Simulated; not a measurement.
# Fe4As8, LDA +U: a self-consistent calculation at fixed positions

Program: an electronic-structure code (development build), plane waves with its own PAW datasets. The cell is a slab in vacuum. It was generated, and needn't be a real material.

## Input

Lengths are in Å, energies in eV and positions fractional. Keys for the starting density, mixing and convergence are left out.

```yaml
crystal:
  lattice:
    - [2.802422, 0.0, 0.0]
    - [-0.015617, 5.071117, 0.0]
    - [0.0, 0.0, 20.648816]
  atoms:
    - { symbol: Fe, position: [0.947045, 0.020559, 0.260893], spin: 4.0 }
    - { symbol: Fe, position: [0.044808, 0.990541, 0.530244], spin: -4.0 }
    - { symbol: Fe, position: [0.511981, 0.50263, 0.123914], spin: 4.0 }
    - { symbol: Fe, position: [0.55514, 0.495986, 0.408311], spin: -4.0 }
    - { symbol: As, position: [0.006376, 0.175971, 0.079558] }
    - { symbol: As, position: [0.974425, 0.188278, 0.36727] }
    - { symbol: As, position: [0.996604, 0.829204, 0.159235] }
    - { symbol: As, position: [0.061496, 0.812264, 0.42547] }
    - { symbol: As, position: [0.413174, 0.666134, 0.022695] }
    - { symbol: As, position: [0.485903, 0.633485, 0.295172] }
    - { symbol: As, position: [0.427111, 0.345981, 0.217562] }
    - { symbol: As, position: [0.489896, 0.315521, 0.50273] }
kpoints:
  mp_grid: { grid: [6, 4, 1], shift: [0.5, 0.5, 0.0] }
magnetization:
  spin_polarized: true
scf:
  occupations: { method: gaussian, width: 0.188 }
hamiltonian:
  pseudopotentials: { kind: paw }
  xc: lda
  hubbard:
    projectors: all-electron-ortho-atomic
    sites: [{ species: Fe, l: d, u_eff: 1.67 }]
basis:
  ecutwfc: 420
```

## Result

- Free energy: -55860.4378 eV per cell, -4655.0365 eV per atom (its zero depends on the PAW datasets)
- Energy extrapolated to zero smearing: -55860.3978 eV per cell
- Valence electrons: 184
- k-points at the start of the run: 12
- Spin: collinear
- Total spin moment of the cell: about -2.2 μB

Electrons near each atom are the smooth valence density's integral over a sphere (radii in Å: Fe 1.40, As 1.40). The spheres may overlap, only waves up to 11 Å⁻¹ are summed, and the values aren't ionic charges. The spin moments are the program's own, from other spheres that don't overlap.

| Atom | Electrons | Spin moment, μB |
|---|---|---|
| Fe 1 | 16.31 | -0.11 |
| Fe 2 | 15.84 | -2.18 |
| Fe 3 | 16.86 | 0.69 |
| Fe 4 | 17.11 | -0.49 |
| As 5 | 14.24 | 0.00 |
| As 6 | 14.66 | 0.01 |
| As 7 | 14.52 | -0.01 |
| As 8 | 14.80 | 0.02 |
| As 9 | 13.89 | 0.01 |
| As 10 | 14.45 | 0.01 |
| As 11 | 14.85 | 0.00 |
| As 12 | 14.53 | 0.04 |

Long-wave Fourier components of the smooth valence density, as its integral over the cell times exp(-iG·r), in electrons:

| h k l | d, Å | Re | Im |
|---|---|---|---|
| 0 0 1 | 20.649 | -22.1 | -101 |
| 0 0 2 | 10.324 | 17.3 | -6.70 |
| 0 0 3 | 6.883 | -20.2 | -24.9 |
| 0 0 4 | 5.162 | 7.94 | -5.55 |
| 0 1 0 | 5.071 | -6.02 | -3.11 |
| 0 1 1 | 4.925 | -13.2 | 19.6 |
| 0 1 -1 | 4.925 | -11.5 | 2.43 |
| 0 1 2 | 4.552 | -3.82 | -3.04 |
| 0 1 -2 | 4.552 | 1.29 | 3.48 |
| 0 0 5 | 4.130 | -5.37 | -4.98 |
| 0 1 3 | 4.083 | -3.14 | 30.5 |
| 0 1 -3 | 4.083 | -9.73 | -11.5 |
| 0 1 4 | 3.618 | 5.44 | -14.0 |
| 0 1 -4 | 3.618 | 24.3 | 11.7 |

This state isn't known to be the ground state.
